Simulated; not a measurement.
# Si4Co4Dy2, PBE: a self-consistent calculation at fixed positions

Program: an electronic-structure code (development build), plane waves with its own PAW datasets. The cell matches entry 1541024 of the Crystallography Open Database, at 0.973 times its volume per atom.

## Input

Lengths are in Å, energies in eV and positions fractional. Keys for the starting density, mixing and convergence are left out.

```yaml
crystal:
  lattice:
    - [0.0, 0.0, 9.66254502]
    - [-3.9006951, 3.9006951, 0.0]
    - [1.95034755, 1.95034755, -4.83127251]
  atoms:
    - { symbol: Si, position: [0.38, 0.0, 0.0] }
    - { symbol: Si, position: [0.88, 0.5, 0.0] }
    - { symbol: Si, position: [0.12, 0.5, 0.0] }
    - { symbol: Si, position: [0.62, 0.0, 0.0] }
    - { symbol: Co, position: [0.0, 0.75, 0.5] }
    - { symbol: Co, position: [0.5, 0.25, 0.5] }
    - { symbol: Co, position: [0.0, 0.25, 0.5] }
    - { symbol: Co, position: [0.5, 0.75, 0.5] }
    - { symbol: Dy, position: [0.0, 0.0, 0.0] }
    - { symbol: Dy, position: [0.5, 0.5, 0.0] }
kpoints:
  mp_grid: { grid: [4, 3, 6], shift: [0.0, 0.5, 0.5] }
magnetization:
  spin_polarized: true
scf:
  occupations: { method: gaussian, width: 0.0117 }
hamiltonian:
  pseudopotentials: { kind: paw }
  xc: pbe
basis:
  ecutwfc: 420
```

## Result

- Free energy: -44266.1519 eV per cell, -4426.6152 eV per atom (its zero depends on the PAW datasets)
- Energy extrapolated to zero smearing: -44266.1515 eV per cell
- Valence electrons: 124
- k-points at the start of the run: 36 (the crystal's symmetry wasn't imposed)
- Spin: collinear
- Total spin moment of the cell: about 9.8 μB

Electrons near each atom are the smooth valence density's integral over a sphere (radii in Å: Si 1.40, Co 1.39, Dy 1.40). The spheres may overlap, only waves up to 11 Å⁻¹ are summed, and the values aren't ionic charges. The spin moments are the program's own, from other spheres that don't overlap.

| Atom | Electrons | Spin moment, μB |
|---|---|---|
| Si 1 | 3.86 | -0.01 |
| Si 2 | 3.86 | -0.01 |
| Si 3 | 3.86 | -0.01 |
| Si 4 | 3.86 | -0.01 |
| Co 5 | 17.05 | 0.08 |
| Co 6 | 17.05 | 0.08 |
| Co 7 | 17.05 | 0.08 |
| Co 8 | 17.05 | 0.08 |
| Dy 9 | 17.91 | 4.75 |
| Dy 10 | 17.91 | 4.75 |

Long-wave Fourier components of the smooth valence density, as its integral over the cell times exp(-iG·r), in electrons:

| h k l | d, Å | Re | Im |
|---|---|---|---|
| 2 0 -1 | 4.831 | -27.0 | 0.00 |
| 1 1 0 | 3.617 | 23.4 | 0.00 |
| 1 1 -1 | 3.617 | 23.4 | 0.00 |
| 1 -1 0 | 3.617 | 23.4 | 0.00 |
| 1 -1 -1 | 3.617 | 23.4 | 0.00 |
| 0 0 1 | 2.758 | -21.4 | 0.00 |
| 0 2 0 | 2.758 | -21.4 | 0.00 |
| 3 1 -2 | 2.484 | 22.9 | 0.00 |
| 3 1 -1 | 2.484 | 22.9 | 0.00 |
| 3 -1 -2 | 2.484 | 22.9 | 0.00 |
| 3 -1 -1 | 2.484 | 22.9 | 0.00 |
| 4 0 -2 | 2.416 | 63.1 | 0.00 |
| 2 0 0 | 2.395 | 64.8 | 0.00 |
| 2 0 -2 | 2.395 | 64.8 | 0.00 |

This state isn't known to be the ground state. An open f shell has many self-consistent states, and a run often ends in a higher one.
